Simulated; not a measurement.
# W2Se4, a composed functional: a self-consistent calculation at fixed positions

Program: an electronic-structure code (development build), plane waves with its own PAW datasets. The cell is strained, with displaced atoms. It was generated, and needn't be a real material.

## Input

Lengths are in Å, energies in eV and positions fractional. Keys for the starting density, mixing and convergence are left out.

```yaml
crystal:
  lattice:
    - [1.699986, 2.833559, -0.015]
    - [-1.688897, 2.827157, -0.014913]
    - [-0.000341, -0.068084, 13.239181]
  atoms:
    - { symbol: W, position: [0.354071, 0.321897, 0.250396], spin: 1.0 }
    - { symbol: W, position: [0.657152, 0.665445, 0.755177], spin: 1.0 }
    - { symbol: Se, position: [0.341039, 0.355308, 0.619628] }
    - { symbol: Se, position: [0.67617, 0.628884, 0.119755] }
    - { symbol: Se, position: [0.321479, 0.347853, 0.881246] }
    - { symbol: Se, position: [0.675542, 0.659524, 0.376447] }
kpoints:
  mp_grid: { grid: [4, 4, 1], shift: [0, 0, 0] }
magnetization:
  spin_polarized: true
scf:
  occupations: { method: fermi_dirac }
hamiltonian:
  pseudopotentials: { kind: paw }
  xc: { preset: r2scan0, exx: 0.371 }
basis:
  ecutwfc: 500
```

## Result

The hybrid ran on the mesh above. Its free energy and density were then corrected to a 6×6×2 mesh, by adding the change that an r2SCAN run showed between the two meshes.

- Free energy: -42693.9013 eV per cell, -7115.6502 eV per atom (its zero depends on the PAW datasets)
- Valence electrons: 92
- k-points at the start of the run: 10
- Spin: collinear, with every site's spin moment under 0.01 μB

Electrons near each atom are the smooth valence density's integral over a sphere (radii in Å: W 1.40, Se 1.40). The spheres may overlap, only waves up to 11 Å⁻¹ are summed, and the values aren't ionic charges.

| Atom | Electrons |
|---|---|
| W 1 | 12.43 |
| W 2 | 12.37 |
| Se 3 | 15.10 |
| Se 4 | 15.16 |
| Se 5 | 15.22 |
| Se 6 | 15.23 |

Long-wave Fourier components of the smooth valence density, as its integral over the cell times exp(-iG·r), in electrons:

| h k l | d, Å | Re | Im |
|---|---|---|---|
| 0 0 1 | 13.239 | 0.72 | -0.36 |
| 0 0 2 | 6.619 | -20.7 | 0.85 |
| 0 0 3 | 4.413 | -0.03 | 0.85 |
| 0 0 4 | 3.310 | -29.7 | -1.97 |
| 1 0 0 | 2.913 | -28.2 | 0.77 |
| 0 1 0 | 2.903 | -32.4 | -0.68 |
| 1 0 -1 | 2.848 | -13.7 | -0.10 |
| 1 0 1 | 2.841 | 15.0 | -0.18 |
| 0 1 -1 | 2.838 | -12.0 | -0.74 |
| 0 1 1 | 2.832 | 9.78 | -0.88 |
| 1 1 0 | 2.830 | -23.4 | 0.15 |
| 1 1 -1 | 2.774 | 13.7 | -1.85 |
| 1 1 1 | 2.762 | -13.9 | -1.03 |
| 1 0 -2 | 2.671 | 5.82 | -1.53 |

This state isn't known to be the ground state.
